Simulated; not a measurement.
# S9Na12Au4, r2SCAN: a self-consistent calculation at fixed positions

Program: an electronic-structure code (development build), plane waves with its own PAW datasets. The cell is a crystal's, with a point defect. It was generated, and needn't be a real material.

## Input

Lengths are in Å, energies in eV and positions fractional. Keys for the starting density, mixing and convergence are left out.

```yaml
crystal:
  lattice:
    - [3.967024, 2.269133, 5.669127]
    - [-7.795391, -4.533272, 5.572052]
    - [3.754673, -6.514657, 0.029721]
  atoms:
    - { symbol: S, position: [0.279146, 0.141056, 0.008005] }
    - { symbol: S, position: [0.78519, 0.636603, 0.508726] }
    - { symbol: S, position: [0.721551, 0.360554, 0.998226] }
    - { symbol: S, position: [0.223239, 0.867361, 0.504949] }
    - { symbol: S, position: [0.731463, 0.858085, 0.006809] }
    - { symbol: S, position: [0.225781, 0.360674, 0.49851] }
    - { symbol: S, position: [0.287974, 0.640838, 0.007715] }
    - { symbol: S, position: [0.777351, 0.140568, 0.50195] }
    - { symbol: Na, position: [0.863686, 0.884511, 0.360886] }
    - { symbol: Na, position: [0.361842, 0.38285, 0.86267] }
    - { symbol: Na, position: [0.50065, 0.248237, 0.276029] }
    - { symbol: Na, position: [0.003639, 0.755472, 0.778253] }
    - { symbol: Na, position: [0.140557, 0.603061, 0.35874] }
    - { symbol: Na, position: [0.640756, 0.108364, 0.847539] }
    - { symbol: Na, position: [0.635095, 0.609981, 0.148377] }
    - { symbol: Na, position: [0.136988, 0.107162, 0.651502] }
    - { symbol: Na, position: [0.002889, 0.247881, 0.216256] }
    - { symbol: Na, position: [0.500221, 0.750698, 0.709125] }
    - { symbol: Na, position: [0.37065, 0.888029, 0.14418] }
    - { symbol: Na, position: [0.859688, 0.394555, 0.639812] }
    - { symbol: Au, position: [0.000919, 0.999559, 0.013718] }
    - { symbol: Au, position: [0.50048, 0.503213, 0.500789] }
    - { symbol: Au, position: [0.99482, 0.501237, 0.994468] }
    - { symbol: Au, position: [0.501178, 0.997706, 0.509568] }
    - { symbol: S, position: [0.017471, 0.268104, 0.819372] }
kpoints:
  mp_grid: { grid: [3, 2, 3], shift: [0.5, 0.0, 0.5] }
magnetization:
  spin_polarized: false
scf:
  occupations: { method: fermi_dirac }
  lower_state_search: "off"
hamiltonian:
  pseudopotentials: { kind: paw }
  xc: r2scan
total_charge: -2
basis:
  ecutwfc: 500
```

## Result

- Free energy: -78679.8966 eV per cell, -3147.1959 eV per atom (its zero depends on the PAW datasets)
- Energy extrapolated to zero smearing: -78679.8794 eV per cell
- Valence electrons: 240
- k-points at the start of the run: 10
- Spin: not polarised

Electrons near each atom are the smooth valence density's integral over a sphere (radii in Å: S 1.32, Na 1.40, Au 1.40). The spheres may overlap, only waves up to 11 Å⁻¹ are summed, and the values aren't ionic charges.

| Atom | Electrons |
|---|---|
| S 1 | 5.40 |
| S 2 | 5.41 |
| S 3 | 5.42 |
| S 4 | 5.44 |
| S 5 | 5.42 |
| S 6 | 5.37 |
| S 7 | 5.36 |
| S 8 | 5.38 |
| Na 9 | 8.28 |
| Na 10 | 8.33 |
| Na 11 | 8.30 |
| Na 12 | 8.28 |
| Na 13 | 8.27 |
| Na 14 | 8.28 |
| Na 15 | 8.29 |
| Na 16 | 8.46 |
| Na 17 | 8.29 |
| Na 18 | 8.27 |
| Na 19 | 8.28 |
| Na 20 | 8.53 |
| Au 21 | 18.00 |
| Au 22 | 17.99 |
| Au 23 | 17.95 |
| Au 24 | 18.03 |
| S 25 | 5.50 |

Long-wave Fourier components of the smooth valence density, as its integral over the cell times exp(-iG·r), in electrons:

| h k l | d, Å | Re | Im |
|---|---|---|---|
| 0 1 0 | 10.517 | -0.41 | -5.11 |
| 0 0 1 | 7.519 | 1.81 | 5.08 |
| 1 0 0 | 7.225 | 4.94 | 0.05 |
| 1 -1 0 | 6.335 | 0.92 | 4.72 |
| 0 1 1 | 6.134 | 5.32 | -4.25 |
| 0 1 -1 | 6.099 | -5.28 | -3.53 |
| 1 1 0 | 5.636 | -1.51 | -5.87 |
| 0 2 0 | 5.259 | 33.4 | 1.34 |
| 1 0 1 | 5.225 | 40.2 | 3.05 |
| 1 0 -1 | 5.194 | 40.5 | -4.37 |
| 1 -1 1 | 4.848 | -1.70 | -2.41 |
| 1 -1 -1 | 4.841 | 4.09 | 3.89 |
| 1 -2 0 | 4.529 | -3.60 | -0.28 |
| 1 1 1 | 4.527 | 3.85 | -4.33 |

This state isn't known to be the ground state.
